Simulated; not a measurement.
# Cr8Ta4, a composed functional: a self-consistent calculation at fixed positions

Program: an electronic-structure code (development build), plane waves with its own PAW datasets. The cell is strained, with displaced atoms. It was generated, and needn't be a real material.

## Input

Lengths are in Å, energies in eV and positions fractional. Keys for the starting density, mixing and convergence are left out.

```yaml
crystal:
  lattice:
    - [4.773988, 0.003614, -0.002732]
    - [-2.383864, 4.142888, 0.006999]
    - [-0.004472, 0.010649, 7.837059]
  atoms:
    - { symbol: Cr, position: [0.822829, 0.666425, 0.24968] }
    - { symbol: Cr, position: [0.172345, 0.835509, 0.752518] }
    - { symbol: Cr, position: [0.350531, 0.200918, 0.237591] }
    - { symbol: Cr, position: [0.197115, 0.354109, 0.74267] }
    - { symbol: Cr, position: [0.824101, 0.172455, 0.254805] }
    - { symbol: Cr, position: [0.655571, 0.827618, 0.738842] }
    - { symbol: Ta, position: [0.353397, 0.662059, 0.057646] }
    - { symbol: Ta, position: [0.646751, 0.319231, 0.570409] }
    - { symbol: Ta, position: [0.362221, 0.688945, 0.432151] }
    - { symbol: Ta, position: [0.690573, 0.351414, 0.931679] }
    - { symbol: Cr, position: [0.02049, 0.005181, 0.99438] }
    - { symbol: Cr, position: [0.980974, 0.003149, 0.503371] }
kpoints:
  mp_grid: { grid: [4, 4, 3], shift: [0.0, 0.5, 0.5] }
magnetization:
  spin_polarized: false
scf:
  occupations: { method: gaussian, width: 0.0324 }
  lower_state_search: "off"
hamiltonian:
  pseudopotentials: { kind: paw }
  xc: { exchange: rpbe, correlation: lda }
basis:
  ecutwfc: 420
```

## Result

- Free energy: -67375.0213 eV per cell, -5614.5851 eV per atom (its zero depends on the PAW datasets)
- Energy extrapolated to zero smearing: -67375.0181 eV per cell
- Valence electrons: 164
- k-points at the start of the run: 24
- Spin: not polarised

Electrons near each atom are the smooth valence density's integral over a sphere (radii in Å: Cr 1.40, Ta 1.40). The spheres may overlap, only waves up to 11 Å⁻¹ are summed, and the values aren't ionic charges.

| Atom | Electrons |
|---|---|
| Cr 1 | 14.24 |
| Cr 2 | 14.29 |
| Cr 3 | 14.25 |
| Cr 4 | 14.33 |
| Cr 5 | 14.20 |
| Cr 6 | 14.38 |
| Ta 7 | 11.46 |
| Ta 8 | 11.50 |
| Ta 9 | 11.47 |
| Ta 10 | 11.46 |
| Cr 11 | 14.17 |
| Cr 12 | 14.23 |

Long-wave Fourier components of the smooth valence density, as its integral over the cell times exp(-iG·r), in electrons:

| h k l | d, Å | Re | Im |
|---|---|---|---|
| 0 0 1 | 7.837 | -0.32 | 1.64 |
| 0 1 0 | 4.145 | 12.6 | -0.23 |
| 1 0 0 | 4.140 | 8.47 | 1.25 |
| 1 -1 0 | 4.134 | 18.1 | 1.70 |
| 0 0 2 | 3.918 | -20.5 | -2.35 |
| 0 1 1 | 3.668 | -11.4 | 0.56 |
| 1 0 1 | 3.661 | 12.1 | -2.78 |
| 1 -1 -1 | 3.660 | 6.54 | -3.01 |
| 1 0 -1 | 3.660 | -8.77 | -3.77 |
| 0 1 -1 | 3.660 | 6.54 | -1.40 |
| 1 -1 1 | 3.653 | -6.06 | -4.81 |
| 0 1 2 | 2.851 | 2.40 | 0.38 |
| 1 -1 -2 | 2.847 | 0.92 | 4.23 |
| 1 0 2 | 2.846 | 2.63 | 2.71 |

This state isn't known to be the ground state.
